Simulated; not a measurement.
# EuReO6Ba2, r2SCAN: a self-consistent calculation at fixed positions

Program: an electronic-structure code (development build), plane waves with its own PAW datasets. The cell matches entry 1534222 of the Crystallography Open Database, at 1.024 times its volume per atom.

## Input

Lengths are in Å, energies in eV and positions fractional. Keys for the starting density, mixing and convergence are left out.

```yaml
crystal:
  lattice:
    - [0.0, 4.252807, 4.252807]
    - [4.252807, 0.0, 4.252807]
    - [4.252807, 4.252807, 0.0]
  atoms:
    - { symbol: Eu, position: [0.5, 0.5, 0.5] }
    - { symbol: Re, position: [0.0, 0.0, 0.0] }
    - { symbol: O, position: [0.75, 0.25, 0.25] }
    - { symbol: O, position: [0.25, 0.75, 0.25] }
    - { symbol: O, position: [0.25, 0.75, 0.75] }
    - { symbol: O, position: [0.75, 0.25, 0.75] }
    - { symbol: O, position: [0.25, 0.25, 0.75] }
    - { symbol: O, position: [0.75, 0.75, 0.25] }
    - { symbol: Ba, position: [0.25, 0.25, 0.25] }
    - { symbol: Ba, position: [0.75, 0.75, 0.75] }
kpoints:
  mp_grid: { grid: [4, 4, 4], shift: [0.0, 0.0, 0.0] }
magnetization:
  spin_polarized: false
scf:
  occupations: { method: fermi_dirac }
  lower_state_search: standard
hamiltonian:
  pseudopotentials: { kind: paw }
  xc: r2scan
basis:
  ecutwfc: 500
```

## Result

- Free energy: -35004.7071 eV per cell, -3500.4707 eV per atom (its zero depends on the PAW datasets)
- Energy extrapolated to zero smearing: -35004.5982 eV per cell
- Valence electrons: 88
- k-points at the start of the run: 8
- Spin: not polarised

Electrons near each atom are the smooth valence density's integral over a sphere (radii in Å: Eu 1.40, Re 1.40, O 0.95, Ba 1.40). The spheres may overlap, only waves up to 11 Å⁻¹ are summed, and the values aren't ionic charges.

| Atom | Electrons |
|---|---|
| Eu 1 | 15.36 |
| Re 2 | 13.44 |
| O 3 | 5.68 |
| O 4 | 5.68 |
| O 5 | 5.68 |
| O 6 | 5.68 |
| O 7 | 5.68 |
| O 8 | 5.68 |
| Ba 9 | 7.34 |
| Ba 10 | 7.34 |

Long-wave Fourier components of the smooth valence density, as its integral over the cell times exp(-iG·r), in electrons:

| h k l | d, Å | Re | Im |
|---|---|---|---|
| 0 0 1 | 4.911 | -1.74 | 0.00 |
| 0 1 0 | 4.911 | -1.74 | 0.00 |
| 1 0 0 | 4.911 | -1.74 | 0.00 |
| 1 1 1 | 4.911 | -1.74 | 0.00 |
| 0 1 1 | 4.253 | 22.5 | 0.00 |
| 1 0 1 | 4.253 | 22.5 | 0.00 |
| 1 1 0 | 4.253 | 22.5 | 0.00 |
| 0 1 -1 | 3.007 | 15.4 | 0.00 |
| 1 0 -1 | 3.007 | 15.4 | 0.00 |
| 1 1 2 | 3.007 | 15.4 | 0.00 |
| 1 2 1 | 3.007 | 15.4 | 0.00 |
| 1 -1 0 | 3.007 | 15.4 | 0.00 |
| 2 1 1 | 3.007 | 15.4 | 0.00 |
| 0 1 2 | 2.564 | -1.46 | 0.00 |

This state isn't known to be the ground state.
